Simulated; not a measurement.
# I6Cs2Te, r2SCAN: a self-consistent calculation at fixed positions

Program: an electronic-structure code (development build), plane waves with its own PAW datasets. The cell is strained, with displaced atoms. It was generated, and needn't be a real material.

## Input

Lengths are in Å, energies in eV and positions fractional. Keys for the starting density, mixing and convergence are left out.

```yaml
crystal:
  lattice:
    - [-0.02467, 5.832367, 5.817857]
    - [5.817244, -0.029872, 5.823058]
    - [5.809777, 5.830102, -0.022405]
  atoms:
    - { symbol: I, position: [0.795099, 0.264955, 0.2277] }
    - { symbol: I, position: [0.272442, 0.73099, 0.258512] }
    - { symbol: I, position: [0.225991, 0.778403, 0.738428] }
    - { symbol: I, position: [0.756255, 0.207893, 0.773855] }
    - { symbol: I, position: [0.249128, 0.244854, 0.761677] }
    - { symbol: I, position: [0.785922, 0.724087, 0.252603] }
    - { symbol: Cs, position: [0.239512, 0.274352, 0.217806] }
    - { symbol: Cs, position: [0.725701, 0.776162, 0.778533] }
    - { symbol: Te, position: [0.005013, 0.980246, 0.038764] }
kpoints:
  mp_grid: { grid: [3, 3, 3], shift: [0.5, 0.0, 0.0] }
magnetization:
  spin_polarized: false
scf:
  occupations: { method: fermi_dirac }
  lower_state_search: "off"
hamiltonian:
  pseudopotentials: { kind: paw }
  xc: r2scan
basis:
  ecutwfc: 500
```

## Result

- Free energy: -63542.6877 eV per cell, -7060.2986 eV per atom (its zero depends on the PAW datasets)
- Energy extrapolated to zero smearing: -63542.6876 eV per cell
- Valence electrons: 136
- k-points at the start of the run: 14
- Spin: not polarised

Electrons near each atom are the smooth valence density's integral over a sphere (radii in Å: I 1.40, Cs 1.40, Te 1.40). The spheres may overlap, only waves up to 11 Å⁻¹ are summed, and the values aren't ionic charges.

| Atom | Electrons |
|---|---|
| I 1 | 15.12 |
| I 2 | 15.09 |
| I 3 | 15.10 |
| I 4 | 15.09 |
| I 5 | 15.10 |
| I 6 | 15.12 |
| Cs 7 | 6.68 |
| Cs 8 | 6.68 |
| Te 9 | 13.90 |

Long-wave Fourier components of the smooth valence density, as the integral over the cell of the density times exp(-iG·r), in electrons:

| h k l | d, Å | Re | Im |
|---|---|---|---|
| 0 1 0 | 6.753 | 15.4 | 1.69 |
| 1 0 0 | 6.745 | 21.8 | -1.26 |
| 0 0 1 | 6.742 | 19.5 | -3.18 |
| 1 1 1 | 6.707 | 5.80 | -1.56 |
| 1 0 1 | 5.846 | 28.9 | -2.93 |
| 1 1 0 | 5.832 | 28.2 | -0.59 |
| 0 1 1 | 5.826 | 29.7 | 5.28 |
| 0 1 -1 | 4.138 | -4.57 | -14.4 |
| 1 -1 0 | 4.138 | -3.83 | 1.00 |
| 1 0 -1 | 4.128 | -3.49 | 9.48 |
| 2 1 1 | 4.119 | -5.64 | 1.21 |
| 1 2 1 | 4.115 | -4.61 | 7.37 |
| 1 1 2 | 4.115 | -5.68 | -4.94 |
| 1 -1 1 | 3.532 | 10.9 | -1.33 |

This state isn't known to be the ground state.
